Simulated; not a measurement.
# Ba3V2O8, a composed functional: a self-consistent calculation at fixed positions

Program: an electronic-structure code (development build), plane waves with its own PAW datasets. The cell matches entry 9017482 of the Crystallography Open Database, at 1.000 times its volume per atom.

## Input

Lengths are in Å, energies in eV and positions fractional. Keys for the starting density, mixing and convergence are left out.

```yaml
crystal:
  lattice:
    - [2.89055, 1.66886, 7.0962]
    - [-2.89055, 1.66886, 7.0962]
    - [0.0, -3.33772, 7.0962]
  atoms:
    - { symbol: Ba, position: [0.0, 0.0, 0.0] }
    - { symbol: Ba, position: [0.7948, 0.7948, 0.7948] }
    - { symbol: Ba, position: [0.2052, 0.2052, 0.2052] }
    - { symbol: V, position: [0.5927, 0.5927, 0.5927] }
    - { symbol: V, position: [0.4073, 0.4073, 0.4073] }
    - { symbol: O, position: [0.6682, 0.6682, 0.6682] }
    - { symbol: O, position: [0.3318, 0.3318, 0.3318] }
    - { symbol: O, position: [0.723, 0.2536, 0.723] }
    - { symbol: O, position: [0.723, 0.723, 0.2536] }
    - { symbol: O, position: [0.2536, 0.723, 0.723] }
    - { symbol: O, position: [0.277, 0.7464, 0.277] }
    - { symbol: O, position: [0.7464, 0.277, 0.277] }
    - { symbol: O, position: [0.277, 0.277, 0.7464] }
kpoints:
  mp_grid: { grid: [4, 4, 4], shift: [0.0, 0.0, 0.0] }
magnetization:
  spin_polarized: false
scf:
  occupations: { method: fermi_dirac, width: 0.1118 }
  lower_state_search: "off"
hamiltonian:
  pseudopotentials: { kind: paw }
  xc: { exchange: r2scan, correlation: pbesol }
basis:
  ecutwfc: 500
```

## Result

- Free energy: -28344.2949 eV per cell, -2180.3304 eV per atom (its zero depends on the PAW datasets)
- Energy extrapolated to zero smearing: -28344.2949 eV per cell
- Valence electrons: 104
- k-points at the start of the run: 13
- Spin: not polarised

Electrons near each atom are the smooth valence density's integral over a sphere (radii in Å: Ba 1.40, V 1.40, O 0.95). The spheres may overlap, only waves up to 11 Å⁻¹ are summed, and the values aren't ionic charges.

| Atom | Electrons |
|---|---|
| Ba 1 | 7.33 |
| Ba 2 | 7.34 |
| Ba 3 | 7.34 |
| V 4 | 15.87 |
| V 5 | 15.87 |
| O 6 | 5.84 |
| O 7 | 5.84 |
| O 8 | 5.81 |
| O 9 | 5.81 |
| O 10 | 5.81 |
| O 11 | 5.81 |
| O 12 | 5.81 |
| O 13 | 5.81 |

Long-wave Fourier components of the smooth valence density, as its integral over the cell times exp(-iG·r), in electrons:

| h k l | d, Å | Re | Im |
|---|---|---|---|
| 1 1 1 | 7.096 | 0.93 | 0.00 |
| 0 0 1 | 4.874 | -17.1 | 0.00 |
| 0 1 0 | 4.874 | -17.1 | 0.00 |
| 1 0 0 | 4.874 | -17.1 | 0.00 |
| 0 1 1 | 4.530 | 9.68 | 0.00 |
| 1 0 1 | 4.530 | 9.68 | 0.00 |
| 1 1 0 | 4.530 | 9.68 | 0.00 |
| 1 1 2 | 3.647 | -16.9 | 0.00 |
| 1 2 1 | 3.647 | -16.9 | 0.00 |
| 2 1 1 | 3.647 | -16.9 | 0.00 |
| 2 2 2 | 3.548 | -25.7 | 0.00 |
| 1 2 2 | 3.243 | 20.4 | 0.00 |
| 2 1 2 | 3.243 | 20.4 | 0.00 |
| 2 2 1 | 3.243 | 20.4 | 0.00 |

This state isn't known to be the ground state.
